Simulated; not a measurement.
# Rb2CdBr4, a composed functional: a self-consistent calculation at fixed positions

Program: an electronic-structure code (development build), plane waves with its own PAW datasets. The cell is a known structure type with other elements put in, at an estimated volume. It was generated, and needn't be a real material.

## Input

Lengths are in Å, energies in eV and positions fractional. Keys for the starting density, mixing and convergence are left out.

```yaml
crystal:
  lattice:
    - [0.0, 5.453198, 0.0]
    - [5.453198, 0.0, 0.0]
    - [2.726599, 2.726599, -8.749999]
  atoms:
    - { symbol: Rb, position: [0.357, 0.357, 0.286] }
    - { symbol: Rb, position: [0.643, 0.643, 0.714] }
    - { symbol: Cd, position: [0.0, 0.0, 0.0] }
    - { symbol: Br, position: [0.149, 0.149, 0.702] }
    - { symbol: Br, position: [0.851, 0.851, 0.298] }
    - { symbol: Br, position: [0.5, 0.0, 0.0] }
    - { symbol: Br, position: [0.0, 0.5, 0.0] }
kpoints:
  mp_grid: { grid: [4, 4, 2], shift: [0.0, 0.0, 0.0] }
magnetization:
  spin_polarized: false
scf:
  occupations: { method: fermi_dirac }
  lower_state_search: "off"
hamiltonian:
  pseudopotentials: { kind: paw }
  xc:
    exchange: { pbe: { weight: 1.0, kappa: 0.924, mu: 0.2677 } }
    correlation: { pbe: { weight: 1.0, beta: 0.0613 } }
basis:
  ecutwfc: 420
```

## Result

- Free energy: -26152.6589 eV per cell, -3736.0941 eV per atom (its zero depends on the PAW datasets)
- Energy extrapolated to zero smearing: -26152.6589 eV per cell
- Valence electrons: 66
- k-points at the start of the run: 14
- Spin: not polarised

Electrons near each atom are the smooth valence density's integral over a sphere (radii in Å: Rb 1.40, Cd 1.40, Br 1.40). The spheres may overlap, only waves up to 11 Å⁻¹ are summed, and the values aren't ionic charges.

| Atom | Electrons |
|---|---|
| Rb 1 | 7.43 |
| Rb 2 | 7.43 |
| Cd 3 | 18.71 |
| Br 4 | 6.11 |
| Br 5 | 6.11 |
| Br 6 | 6.15 |
| Br 7 | 6.15 |

Long-wave Fourier components of the smooth valence density, as the integral over the cell of the density times exp(-iG·r), in electrons:

| h k l | d, Å | Re | Im |
|---|---|---|---|
| 0 0 1 | 8.750 | 24.3 | 0.00 |
| 0 1 0 | 5.206 | 15.2 | 0.00 |
| 0 1 1 | 5.206 | 15.2 | 0.00 |
| 1 0 0 | 5.206 | 15.2 | 0.00 |
| 1 0 1 | 5.206 | 15.2 | 0.00 |
| 0 0 2 | 4.375 | 7.02 | 0.00 |
| 0 1 2 | 3.984 | 17.3 | 0.00 |
| 0 1 -1 | 3.984 | 17.3 | 0.00 |
| 1 0 2 | 3.984 | 17.3 | 0.00 |
| 1 0 -1 | 3.984 | 17.3 | 0.00 |
| 1 1 1 | 3.856 | 26.1 | 0.00 |
| 1 -1 0 | 3.856 | 26.1 | 0.00 |
| 1 1 0 | 3.529 | 2.73 | 0.00 |
| 1 1 2 | 3.529 | 2.73 | 0.00 |

This state isn't known to be the ground state.
